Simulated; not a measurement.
# Al11, LDA: a self-consistent calculation at fixed positions

Program: an electronic-structure code (development build), plane waves with its own PAW datasets. The cell is a slab in vacuum. It was generated, and needn't be a real material.

## Input

Lengths are in Å, energies in eV and positions fractional. Keys for the starting density, mixing and convergence are left out.

```yaml
crystal:
  lattice:
    - [2.980172, 0.0, 0.0]
    - [1.490882, -2.510141, 0.0]
    - [0.0, 0.0, 40.242736]
  atoms:
    - { symbol: Al, position: [0.108111, 0.1689, 0.026878] }
    - { symbol: Al, position: [0.407514, 0.48932, 0.086341] }
    - { symbol: Al, position: [0.786862, 0.797637, 0.149242] }
    - { symbol: Al, position: [0.116422, 0.100641, 0.202974] }
    - { symbol: Al, position: [0.427257, 0.417829, 0.267147] }
    - { symbol: Al, position: [0.653536, 0.799489, 0.323508] }
    - { symbol: Al, position: [0.051816, 0.055312, 0.37717] }
    - { symbol: Al, position: [0.298589, 0.446686, 0.437251] }
    - { symbol: Al, position: [0.564901, 0.787596, 0.495987] }
    - { symbol: Al, position: [0.937123, 0.057431, 0.559951] }
    - { symbol: Al, position: [0.288991, 0.327804, 0.616881] }
kpoints:
  mp_grid: { grid: [7, 7, 1], shift: [0.0, 0.5, 0.0] }
magnetization:
  spin_polarized: false
scf:
  occupations: { method: fermi_dirac, width: 0.1016 }
  lower_state_search: "off"
hamiltonian:
  pseudopotentials: { kind: paw }
  xc: lda
basis:
  ecutwfc: 420
```

## Result

- Free energy: -5639.9437 eV per cell, -512.7222 eV per atom (its zero depends on the PAW datasets)
- Energy extrapolated to zero smearing: -5639.8582 eV per cell
- Valence electrons: 33
- k-points at the start of the run: 25
- Spin: not polarised

Electrons near each atom are the smooth valence density's integral over a sphere (radii in Å: Al 1.40). The spheres may overlap, only waves up to 11 Å⁻¹ are summed, and the values aren't ionic charges.

| Atom | Electrons |
|---|---|
| Al 1 | 1.90 |
| Al 2 | 1.98 |
| Al 3 | 2.07 |
| Al 4 | 2.06 |
| Al 5 | 2.02 |
| Al 6 | 2.16 |
| Al 7 | 2.11 |
| Al 8 | 2.02 |
| Al 9 | 1.99 |
| Al 10 | 2.01 |
| Al 11 | 1.93 |

Long-wave Fourier components of the smooth valence density, as its integral over the cell times exp(-iG·r), in electrons:

| h k l | d, Å | Re | Im |
|---|---|---|---|
| 0 0 1 | 40.243 | -6.36 | -13.1 |
| 0 0 2 | 20.121 | 3.65 | -4.72 |
| 0 0 3 | 13.414 | -0.38 | -0.19 |
| 0 0 4 | 10.061 | -1.35 | -3.58 |
| 0 0 5 | 8.049 | 1.89 | -0.89 |
| 0 0 6 | 6.707 | -0.18 | -0.24 |
| 0 0 7 | 5.749 | 0.05 | -3.01 |
| 0 0 8 | 5.030 | 0.25 | -0.25 |
| 0 0 9 | 4.471 | -1.03 | -0.58 |
| 0 0 10 | 4.024 | 0.26 | -0.34 |
| 0 0 11 | 3.658 | 0.81 | -0.11 |
| 0 0 12 | 3.354 | -0.13 | -0.82 |
| 0 0 13 | 3.096 | -0.06 | -0.77 |
| 0 0 14 | 2.874 | 0.38 | 0.04 |

This state isn't known to be the ground state.
